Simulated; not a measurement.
# Se4Nb2Na2, PBE: a self-consistent calculation at fixed positions

Program: an electronic-structure code (development build), plane waves with its own PAW datasets. The cell is strained, with displaced atoms. It was generated, and needn't be a real material.

## Input

Lengths are in Å, energies in eV and positions fractional. Keys for the starting density, mixing and convergence are left out.

```yaml
crystal:
  lattice:
    - [1.752225, 2.93443, -0.083505]
    - [-1.771734, 2.945693, -0.098278]
    - [0.065306, -0.463955, 15.792741]
  atoms:
    - { symbol: Se, position: [0.339217, 0.289132, 0.138814] }
    - { symbol: Se, position: [0.71964, 0.64634, 0.630279] }
    - { symbol: Se, position: [0.353556, 0.314998, 0.348109] }
    - { symbol: Se, position: [0.731594, 0.720024, 0.863071] }
    - { symbol: Nb, position: [0.020359, 0.052783, 0.249994] }
    - { symbol: Nb, position: [0.942864, 0.99125, 0.754715] }
    - { symbol: Na, position: [0.04696, 0.968215, 0.994278] }
    - { symbol: Na, position: [0.011336, 0.015096, 0.491913] }
kpoints:
  mp_grid: { grid: [6, 6, 2], shift: [0.5, 0.5, 0.5] }
magnetization:
  spin_polarized: false
scf:
  occupations: { method: fermi_dirac }
  lower_state_search: "off"
hamiltonian:
  pseudopotentials: { kind: paw }
  xc: pbe
basis:
  ecutwfc: 420
```

## Result

- Free energy: -33958.9031 eV per cell, -4244.8629 eV per atom (its zero depends on the PAW datasets)
- Energy extrapolated to zero smearing: -33958.8826 eV per cell
- Valence electrons: 108
- k-points at the start of the run: 36
- Spin: not polarised

Electrons near each atom are the smooth valence density's integral over a sphere (radii in Å: Se 1.40, Nb 1.40, Na 1.40). The spheres may overlap, only waves up to 11 Å⁻¹ are summed, and the values aren't ionic charges.

| Atom | Electrons |
|---|---|
| Se 1 | 15.19 |
| Se 2 | 15.08 |
| Se 3 | 15.41 |
| Se 4 | 15.33 |
| Nb 5 | 11.56 |
| Nb 6 | 11.35 |
| Na 7 | 8.37 |
| Na 8 | 8.30 |

Long-wave Fourier components of the smooth valence density, as its integral over the cell times exp(-iG·r), in electrons:

| h k l | d, Å | Re | Im |
|---|---|---|---|
| 0 0 1 | 15.771 | 0.91 | -1.61 |
| 0 0 2 | 7.885 | -17.4 | 1.34 |
| 0 0 3 | 5.257 | -0.54 | 5.15 |
| 0 0 4 | 3.943 | -14.9 | -4.20 |
| 0 0 5 | 3.154 | -1.32 | 1.75 |
| 0 1 0 | 3.030 | 10.8 | -2.40 |
| 1 0 0 | 3.013 | 10.4 | 2.69 |
| 0 1 -1 | 2.997 | 37.4 | 2.64 |
| 1 0 -1 | 2.973 | 33.7 | -9.33 |
| 0 1 1 | 2.955 | -28.9 | 1.44 |
| 1 0 1 | 2.947 | -32.3 | 4.26 |
| 1 1 0 | 2.936 | -5.27 | 3.95 |
| 1 1 -1 | 2.918 | -19.5 | 6.52 |
| 0 1 -2 | 2.865 | 5.85 | 0.80 |

This state isn't known to be the ground state.
